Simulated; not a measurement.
# As2Rh2La2, a composed functional: a self-consistent calculation at fixed positions

Program: an electronic-structure code (development build), plane waves with its own PAW datasets. The cell matches entry 1532308 of the Crystallography Open Database, at 1.034 times its volume per atom.

## Input

Lengths are in Å, energies in eV and positions fractional. Keys for the starting density, mixing and convergence are left out.

```yaml
crystal:
  lattice:
    - [0.0, 4.2338, 0.0]
    - [4.2338, 0.0, 0.0]
    - [2.1169, 2.1169, -7.558551]
  atoms:
    - { symbol: As, position: [0.0, 0.0, 0.0] }
    - { symbol: As, position: [0.75, 0.25, 0.5] }
    - { symbol: Rh, position: [0.16511, 0.16511, 0.66978], spin: 1.0 }
    - { symbol: Rh, position: [0.91511, 0.41511, 0.16978], spin: -1.0 }
    - { symbol: La, position: [0.5808, 0.5808, 0.8384] }
    - { symbol: La, position: [0.3308, 0.8308, 0.3384] }
kpoints:
  mp_grid: { grid: [3, 3, 1], shift: [0, 0, 0] }
magnetization:
  spin_polarized: true
scf:
  occupations: { method: fermi_dirac }
hamiltonian:
  pseudopotentials: { kind: paw }
  xc:
    exchange: pbe
    correlation: pbe
    exx: { coeff: 0.242, omega: 0.191 }
basis:
  ecutwfc: 420
```

## Result

The hybrid ran on the mesh above. Its free energy and density were then corrected to a 5×5×3 mesh, by adding the change that a PBE run showed between the two meshes.

- Free energy: -35040.6018 eV per cell, -5840.1003 eV per atom (its zero depends on the PAW datasets)
- Valence electrons: 86
- k-points at the start of the run: 5
- Spin: collinear, with every site's spin moment under 0.01 μB

Electrons near each atom are the smooth valence density's integral over a sphere (radii in Å: As 1.40, Rh 1.40, La 1.40). The spheres may overlap, only waves up to 11 Å⁻¹ are summed, and the values aren't ionic charges.

| Atom | Electrons |
|---|---|
| As 1 | 14.32 |
| As 2 | 14.32 |
| Rh 3 | 16.44 |
| Rh 4 | 16.44 |
| La 5 | 8.11 |
| La 6 | 8.11 |

Long-wave Fourier components of the smooth valence density, as its integral over the cell times exp(-iG·r), in electrons:

| h k l | d, Å | Re | Im |
|---|---|---|---|
| 0 1 0 | 4.077 | 4.92 | -21.7 |
| 0 1 1 | 4.077 | 4.92 | 21.8 |
| 1 0 0 | 4.077 | 21.7 | 4.92 |
| 1 0 1 | 4.077 | 21.8 | -4.92 |
| 0 0 2 | 3.779 | 4.57 | -11.5 |
| 0 1 2 | 3.241 | -5.24 | -3.00 |
| 0 1 -1 | 3.241 | -5.24 | 3.01 |
| 1 0 2 | 3.241 | 3.00 | -5.24 |
| 1 0 -1 | 3.241 | 3.01 | 5.24 |
| 1 1 0 | 2.783 | 13.0 | -23.4 |
| 1 1 2 | 2.783 | 13.0 | 23.5 |
| 1 -1 1 | 2.783 | 13.0 | 23.5 |
| 1 -1 -1 | 2.783 | 13.0 | -23.5 |
| 0 1 3 | 2.461 | 24.2 | 5.55 |

This state isn't known to be the ground state.
